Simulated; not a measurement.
# Si4Yb4Se4, PBE: a self-consistent calculation at fixed positions

Program: an electronic-structure code (development build), plane waves with its own PAW datasets. The cell is a known structure type with other elements put in, then strained and with its atoms displaced. It was generated, and needn't be a real material.

## Input

Lengths are in Å, energies in eV and positions fractional. Keys for the starting density, mixing and convergence are left out.

```yaml
crystal:
  lattice:
    - [6.954469, -0.058684, 0.046115]
    - [-0.036427, 4.228887, 0.026747]
    - [0.05134, 0.047971, 8.011097]
  atoms:
    - { symbol: Si, position: [0.257897, 0.288817, 0.105863] }
    - { symbol: Si, position: [0.304603, 0.741226, 0.56969] }
    - { symbol: Si, position: [0.680089, 0.256196, 0.383205] }
    - { symbol: Si, position: [0.817919, 0.793253, 0.848874] }
    - { symbol: Yb, position: [0.997315, 0.224759, 0.662964] }
    - { symbol: Yb, position: [0.510524, 0.839371, 0.200583] }
    - { symbol: Yb, position: [0.488995, 0.266518, 0.836088] }
    - { symbol: Yb, position: [0.971127, 0.778436, 0.294949] }
    - { symbol: Se, position: [0.343095, 0.157746, 0.448004] }
    - { symbol: Se, position: [0.126088, 0.712399, 0.932499] }
    - { symbol: Se, position: [0.803516, 0.269348, 0.050213] }
    - { symbol: Se, position: [0.621748, 0.664151, 0.562843] }
kpoints:
  mp_grid: { grid: [3, 4, 3], shift: [0.0, 0.5, 0.0] }
magnetization:
  spin_polarized: false
scf:
  occupations: { method: fermi_dirac }
  lower_state_search: "off"
hamiltonian:
  pseudopotentials: { kind: paw }
  xc: pbe
basis:
  ecutwfc: 420
```

## Result

- Free energy: -79599.8703 eV per cell, -6633.3225 eV per atom (its zero depends on the PAW datasets)
- Energy extrapolated to zero smearing: -79599.6892 eV per cell
- Valence electrons: 176
- k-points at the start of the run: 18
- Spin: not polarised

Electrons near each atom are the smooth valence density's integral over a sphere (radii in Å: Si 1.40, Yb 1.40, Se 1.40). The spheres may overlap, only waves up to 11 Å⁻¹ are summed, and the values aren't ionic charges.

| Atom | Electrons |
|---|---|
| Si 1 | 3.33 |
| Si 2 | 4.02 |
| Si 3 | 3.60 |
| Si 4 | 3.49 |
| Yb 5 | 22.15 |
| Yb 6 | 22.30 |
| Yb 7 | 22.16 |
| Yb 8 | 22.07 |
| Se 9 | 15.59 |
| Se 10 | 15.19 |
| Se 11 | 15.12 |
| Se 12 | 15.39 |

Long-wave Fourier components of the smooth valence density, as its integral over the cell times exp(-iG·r), in electrons:

| h k l | d, Å | Re | Im |
|---|---|---|---|
| 0 0 1 | 8.010 | -0.50 | -2.28 |
| 1 0 0 | 6.953 | -5.07 | 5.24 |
| 1 0 1 | 5.285 | 3.97 | 6.50 |
| 1 0 -1 | 5.217 | -7.22 | 1.08 |
| 0 1 0 | 4.228 | 10.6 | -3.04 |
| 0 0 2 | 4.005 | -10.3 | 0.08 |
| 0 1 1 | 3.759 | 38.1 | -18.1 |
| 0 1 -1 | 3.720 | -47.8 | 14.5 |
| 1 -1 0 | 3.640 | -2.13 | -12.6 |
| 1 1 0 | 3.586 | -4.10 | -1.25 |
| 1 0 2 | 3.490 | 16.2 | -8.93 |
| 2 0 0 | 3.477 | 51.3 | 2.72 |
| 1 0 -2 | 3.451 | -22.9 | 1.81 |
| 1 -1 -1 | 3.319 | -31.5 | -14.0 |

This state isn't known to be the ground state.
